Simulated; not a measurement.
# Cs3AlF6, PBE0: a self-consistent calculation at fixed positions

Program: an electronic-structure code (development build), plane waves with its own PAW datasets. The cell is strained, with displaced atoms. It was generated, and needn't be a real material.

## Input

Lengths are in Å, energies in eV and positions fractional. Keys for the starting density, mixing and convergence are left out.

```yaml
crystal:
  lattice:
    - [0.011839, 4.630691, 4.645863]
    - [4.651006, -0.014877, 4.672579]
    - [4.677673, 4.684074, -0.041544]
  atoms:
    - { symbol: Cs, position: [0.252968, 0.265338, 0.242373] }
    - { symbol: Cs, position: [0.742634, 0.747911, 0.749038] }
    - { symbol: Cs, position: [0.994122, 0.991278, 0.993294] }
    - { symbol: Al, position: [0.488446, 0.507243, 0.511914] }
    - { symbol: F, position: [0.308862, 0.710194, 0.298436] }
    - { symbol: F, position: [0.296651, 0.710031, 0.692855] }
    - { symbol: F, position: [0.696151, 0.307888, 0.688544] }
    - { symbol: F, position: [0.701638, 0.307672, 0.306016] }
    - { symbol: F, position: [0.320346, 0.296129, 0.696562] }
    - { symbol: F, position: [0.702525, 0.695993, 0.297309] }
kpoints:
  mp_grid: { grid: [2, 2, 2], shift: [0, 0, 0] }
magnetization:
  spin_polarized: false
scf:
  occupations: { method: fermi_dirac }
hamiltonian:
  pseudopotentials: { kind: paw }
  xc: pbe0
basis:
  ecutwfc: 420
```

## Result

The hybrid ran on the mesh above. Its free energy and density were then corrected to a 4×4×4 mesh, by adding the change that a PBE run showed between the two meshes.

- Free energy: -22426.6613 eV per cell, -2242.6661 eV per atom (its zero depends on the PAW datasets)
- Valence electrons: 72
- k-points at the start of the run: 8
- Spin: not polarised

Electrons near each atom are the smooth valence density's integral over a sphere (radii in Å: Cs 1.40, Al 1.40, F 0.96). The spheres may overlap, only waves up to 11 Å⁻¹ are summed, and the values aren't ionic charges.

| Atom | Electrons |
|---|---|
| Cs 1 | 6.68 |
| Cs 2 | 6.68 |
| Cs 3 | 6.74 |
| Al 4 | 4.42 |
| F 5 | 6.78 |
| F 6 | 6.80 |
| F 7 | 6.79 |
| F 8 | 6.77 |
| F 9 | 6.79 |
| F 10 | 6.77 |

Long-wave Fourier components of the smooth valence density, as its integral over the cell times exp(-iG·r), in electrons:

| h k l | d, Å | Re | Im |
|---|---|---|---|
| 0 0 1 | 5.436 | -8.44 | 0.03 |
| 0 1 0 | 5.395 | -8.23 | 0.76 |
| 1 1 1 | 5.373 | -9.28 | 1.37 |
| 1 0 0 | 5.354 | -9.14 | 0.57 |
| 1 1 0 | 4.680 | 11.8 | -0.29 |
| 1 0 1 | 4.664 | 11.9 | -0.84 |
| 0 1 1 | 4.658 | 11.6 | 1.46 |
| 0 1 -1 | 3.328 | 4.33 | -0.27 |
| 1 1 2 | 3.310 | 5.49 | 0.96 |
| 1 0 -1 | 3.307 | 4.67 | 0.10 |
| 1 2 1 | 3.296 | 4.54 | 0.26 |
| 1 -1 0 | 3.283 | 3.97 | -1.71 |
| 2 1 1 | 3.280 | 5.55 | 1.48 |
| 1 1 -1 | 2.836 | 4.08 | 0.07 |

This state isn't known to be the ground state.
